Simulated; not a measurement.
# O6W2, PBE with spin-orbit coupling: a self-consistent calculation at fixed positions

Program: an electronic-structure code (development build), plane waves with its own PAW datasets. The cell is strained, with displaced atoms. It was generated, and needn't be a real material.

## Input

Lengths are in Å, energies in eV and positions fractional. Keys for the starting density, mixing and convergence are left out.

```yaml
crystal:
  lattice:
    - [5.47264616, 0.01639784, 0.01540905]
    - [0.01639784, 5.56094199, 0.0093412]
    - [0.01038267, 0.00629413, 3.74587641]
  atoms:
    - { symbol: O, position: [0.24042443, 0.25310652, 0.50006208] }
    - { symbol: O, position: [0.74813275, 0.75669441, 0.52920887] }
    - { symbol: W, position: [0.2577628, 0.25082536, 0.92088536], spin: 1, spin_axis: [0.00277, 0.00168, 0.99999] }
    - { symbol: W, position: [0.74657361, 0.74900679, 0.06582259], spin: 1, spin_axis: [0.00277, 0.00168, 0.99999] }
    - { symbol: O, position: [0.0047593, 0.01039041, 0.00067551] }
    - { symbol: O, position: [0.49868827, 0.01750099, 0.00049324] }
    - { symbol: O, position: [0.4953063, 0.50137175, 0.98774153] }
    - { symbol: O, position: [0.01237576, 0.50482808, 0.99181127] }
kpoints:
  mp_grid: { grid: [4, 3, 5], shift: [0.5, 0.0, 0.0] }
magnetization:
  noncollinear: true
  spin_orbit: true
scf:
  occupations: { method: fermi_dirac, width: 0.0316 }
hamiltonian:
  pseudopotentials: { kind: paw_fr }
  xc: pbe
basis:
  ecutwfc: 420
```

## Result

- Free energy: -24224.2090 eV per cell, -3028.0261 eV per atom (its zero depends on the PAW datasets)
- Energy extrapolated to zero smearing: -24224.2090 eV per cell
- Valence electrons: 64
- k-points at the start of the run: 60
- Spin: spinor wavefunctions, with every site's spin moment under 0.01 μB

Electrons near each atom are the smooth valence density's integral over a sphere (radii in Å: O 0.95, W 1.40). The spheres may overlap, only waves up to 11 Å⁻¹ are summed, and the values aren't ionic charges.

| Atom | Electrons |
|---|---|
| O 1 | 6.08 |
| O 2 | 5.87 |
| W 3 | 14.20 |
| W 4 | 13.16 |
| O 5 | 5.70 |
| O 6 | 5.76 |
| O 7 | 5.74 |
| O 8 | 5.71 |

Long-wave Fourier components of the smooth valence density, as its integral over the cell times exp(-iG·r), in electrons:

| h k l | d, Å | Re | Im |
|---|---|---|---|
| 0 1 0 | 5.561 | -0.03 | -0.78 |
| 1 0 0 | 5.473 | -0.46 | -0.81 |
| 1 1 0 | 3.912 | -27.9 | 0.86 |
| 1 -1 0 | 3.889 | 27.8 | 0.41 |
| 0 0 1 | 3.746 | 25.7 | 2.20 |
| 0 1 1 | 3.111 | 5.51 | -0.91 |
| 0 1 -1 | 3.102 | -5.87 | 0.26 |
| 1 0 1 | 3.099 | 5.03 | -0.61 |
| 1 0 -1 | 3.083 | -6.37 | -0.12 |
| 0 2 0 | 2.780 | -4.59 | -1.34 |
| 2 0 0 | 2.736 | -4.35 | -0.82 |
| 1 1 1 | 2.714 | -3.28 | -0.43 |
| 1 -1 1 | 2.700 | 3.11 | 0.64 |
| 1 1 -1 | 2.697 | -2.68 | 1.89 |

This state isn't known to be the ground state.
